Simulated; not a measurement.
# NiYC2, BLYP: a self-consistent calculation at fixed positions

Program: an electronic-structure code (development build), plane waves with its own PAW datasets. The cell is a known structure type with other elements put in, at an estimated volume. It was generated, and needn't be a real material.

## Input

Lengths are in Å, energies in eV and positions fractional. Keys for the starting density, mixing and convergence are left out.

```yaml
crystal:
  lattice:
    - [-3.570022, 0.0, 0.0]
    - [0.0, -2.26843, 3.041092]
    - [0.0, 2.26843, 3.041092]
  atoms:
    - { symbol: Ni, position: [0.5, 0.612, 0.612] }
    - { symbol: "Y", position: [0.0, 0.0, 0.0] }
    - { symbol: C, position: [0.5, 0.149, 0.455] }
    - { symbol: C, position: [0.5, 0.455, 0.149] }
kpoints:
  mp_grid: { grid: [5, 5, 5], shift: [0.5, 0.5, 0.5] }
magnetization:
  spin_polarized: false
scf:
  occupations: { method: fermi_dirac }
  lower_state_search: "off"
hamiltonian:
  pseudopotentials: { kind: paw }
  xc: blyp
basis:
  ecutwfc: 420
```

## Result

- Free energy: -10214.4563 eV per cell, -2553.6141 eV per atom (its zero depends on the PAW datasets)
- Energy extrapolated to zero smearing: -10214.4385 eV per cell
- Valence electrons: 37
- k-points at the start of the run: 27
- Spin: not polarised

Electrons near each atom are the smooth valence density's integral over a sphere (radii in Å: Ni 1.38, Y 1.40, C 1.06). The spheres may overlap, only waves up to 11 Å⁻¹ are summed, and the values aren't ionic charges.

| Atom | Electrons |
|---|---|
| Ni 1 | 18.42 |
| Y 2 | 8.94 |
| C 3 | 4.22 |
| C 4 | 4.22 |

Long-wave Fourier components of the smooth valence density, as its integral over the cell times exp(-iG·r), in electrons:

| h k l | d, Å | Re | Im |
|---|---|---|---|
| 0 0 1 | 3.637 | -5.90 | 6.58 |
| 0 1 0 | 3.637 | -5.90 | 6.58 |
| 1 0 0 | 3.570 | -13.9 | 0.00 |
| 0 1 1 | 3.041 | 3.67 | -10.7 |
| 1 0 1 | 2.548 | 14.5 | -5.97 |
| 1 0 -1 | 2.548 | 14.5 | 5.97 |
| 1 1 0 | 2.548 | 14.5 | -5.97 |
| 1 -1 0 | 2.548 | 14.5 | 5.97 |
| 1 1 1 | 2.315 | 4.46 | 9.50 |
| 1 -1 -1 | 2.315 | 4.46 | -9.50 |
| 0 1 -1 | 2.268 | 13.9 | 0.00 |
| 1 1 -1 | 1.915 | -6.65 | 0.00 |
| 1 -1 1 | 1.915 | -6.65 | 0.00 |
| 0 1 2 | 1.851 | 8.33 | 9.07 |

This state isn't known to be the ground state.
